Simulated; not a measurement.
# Sc2Au2Si2, PBE: a self-consistent calculation at fixed positions

Program: an electronic-structure code (development build), plane waves with its own PAW datasets. The cell is disordered. It was generated, and needn't be a real material.

## Input

Lengths are in Å, energies in eV and positions fractional. Keys for the starting density, mixing and convergence are left out.

```yaml
crystal:
  lattice:
    - [4.858067, 0.464834, -0.430023]
    - [-0.703977, 4.173837, -0.618836]
    - [0.690885, -0.443248, 5.452397]
  atoms:
    - { symbol: Sc, position: [0.647337, 0.152955, 0.061296] }
    - { symbol: Au, position: [0.143087, 0.266872, 0.320562] }
    - { symbol: Au, position: [0.869491, 0.79136, 0.455936] }
    - { symbol: Sc, position: [0.167951, 0.403761, 0.844477] }
    - { symbol: Si, position: [0.388904, 0.787791, 0.336338] }
    - { symbol: Si, position: [0.668469, 0.321644, 0.623482] }
kpoints:
  mp_grid: { grid: [4, 4, 4], shift: [0.0, 0.0, 0.0] }
magnetization:
  spin_polarized: false
scf:
  occupations: { method: fermi_dirac }
  lower_state_search: "off"
hamiltonian:
  pseudopotentials: { kind: paw }
  xc: pbe
basis:
  ecutwfc: 420
```

## Result

- Free energy: -31842.9540 eV per cell, -5307.1590 eV per atom (its zero depends on the PAW datasets)
- Energy extrapolated to zero smearing: -31842.8822 eV per cell
- Valence electrons: 68
- k-points at the start of the run: 36
- Spin: not polarised

Electrons near each atom are the smooth valence density's integral over a sphere (radii in Å: Sc 1.40, Au 1.40, Si 1.40). The spheres may overlap, only waves up to 11 Å⁻¹ are summed, and the values aren't ionic charges.

| Atom | Electrons |
|---|---|
| Sc 1 | 9.62 |
| Au 2 | 18.27 |
| Au 3 | 18.18 |
| Sc 4 | 9.57 |
| Si 5 | 3.62 |
| Si 6 | 3.52 |

Long-wave Fourier components of the smooth valence density, as the integral over the cell of the density times exp(-iG·r), in electrons:

| h k l | d, Å | Re | Im |
|---|---|---|---|
| 0 0 1 | 5.349 | -12.4 | -15.3 |
| 1 0 0 | 4.890 | 16.3 | -0.81 |
| 0 1 0 | 4.145 | -0.19 | -11.4 |
| 0 1 -1 | 3.742 | 2.92 | -7.48 |
| 1 0 1 | 3.639 | -14.7 | -8.55 |
| 1 0 -1 | 3.580 | -11.8 | 1.35 |
| 1 -1 0 | 3.247 | 12.0 | 8.95 |
| 1 1 0 | 3.083 | -18.6 | 11.7 |
| 1 -1 1 | 3.059 | -16.5 | -1.83 |
| 0 1 1 | 2.950 | -6.40 | -18.3 |
| 1 1 -1 | 2.891 | 11.4 | -4.82 |
| 0 0 2 | 2.675 | 3.68 | 14.6 |
| 1 -1 -1 | 2.558 | -16.9 | 10.7 |
| 0 1 -2 | 2.544 | 5.16 | 17.6 |

This state isn't known to be the ground state.
